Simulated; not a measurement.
# Cs2InNaF6, PBE: a self-consistent calculation at fixed positions

Program: an electronic-structure code (development build), plane waves with its own PAW datasets. The cell is strained, with displaced atoms. It was generated, and needn't be a real material.

## Input

Lengths are in Å, energies in eV and positions fractional. Keys for the starting density, mixing and convergence are left out.

```yaml
crystal:
  lattice:
    - [0.061219, 4.498566, 4.432644]
    - [4.52176, 0.026426, 4.467437]
    - [4.522408, 4.534007, 0.025778]
  atoms:
    - { symbol: Cs, position: [0.248572, 0.242849, 0.240138] }
    - { symbol: Cs, position: [0.764449, 0.741524, 0.77587] }
    - { symbol: In, position: [0.999069, 0.005713, 0.992459] }
    - { symbol: Na, position: [0.521834, 0.49627, 0.478295] }
    - { symbol: F, position: [0.74171, 0.247832, 0.232231] }
    - { symbol: F, position: [0.290579, 0.732401, 0.200471] }
    - { symbol: F, position: [0.223271, 0.763281, 0.755744] }
    - { symbol: F, position: [0.748953, 0.273319, 0.752603] }
    - { symbol: F, position: [0.264749, 0.232074, 0.763365] }
    - { symbol: F, position: [0.779386, 0.776734, 0.236623] }
kpoints:
  mp_grid: { grid: [4, 4, 4], shift: [0.5, 0.5, 0.0] }
magnetization:
  spin_polarized: false
scf:
  occupations: { method: gaussian, width: 0.0112 }
  lower_state_search: "off"
hamiltonian:
  pseudopotentials: { kind: paw }
  xc: pbe
basis:
  ecutwfc: 420
```

## Result

- Free energy: -23286.2115 eV per cell, -2328.6211 eV per atom (its zero depends on the PAW datasets)
- Energy extrapolated to zero smearing: -23286.2115 eV per cell
- Valence electrons: 82
- k-points at the start of the run: 32
- Spin: not polarised

Electrons near each atom are the smooth valence density's integral over a sphere (radii in Å: Cs 1.40, In 1.40, Na 1.40, F 0.96). The spheres may overlap, only waves up to 11 Å⁻¹ are summed, and the values aren't ionic charges.

| Atom | Electrons |
|---|---|
| Cs 1 | 6.71 |
| Cs 2 | 6.72 |
| In 3 | 11.47 |
| Na 4 | 8.38 |
| F 5 | 6.69 |
| F 6 | 6.68 |
| F 7 | 6.68 |
| F 8 | 6.68 |
| F 9 | 6.68 |
| F 10 | 6.72 |

Long-wave Fourier components of the smooth valence density, as its integral over the cell times exp(-iG·r), in electrons:

| h k l | d, Å | Re | Im |
|---|---|---|---|
| 1 1 1 | 5.213 | 4.82 | -0.08 |
| 0 1 0 | 5.173 | 3.11 | -0.60 |
| 0 0 1 | 5.173 | 7.99 | -0.26 |
| 1 0 0 | 5.119 | 2.66 | 1.28 |
| 1 0 1 | 4.503 | 19.2 | 1.28 |
| 0 1 1 | 4.491 | 18.7 | 2.53 |
| 1 1 0 | 4.437 | 19.6 | 0.01 |
| 1 1 2 | 3.202 | 10.5 | -4.26 |
| 1 2 1 | 3.178 | 10.0 | 1.34 |
| 0 1 -1 | 3.164 | 10.1 | 0.60 |
| 1 -1 0 | 3.158 | 10.2 | -3.08 |
| 2 1 1 | 3.157 | 10.1 | 6.11 |
| 1 0 -1 | 3.135 | 8.94 | -4.27 |
| 1 2 2 | 2.726 | 6.09 | -0.96 |

This state isn't known to be the ground state.
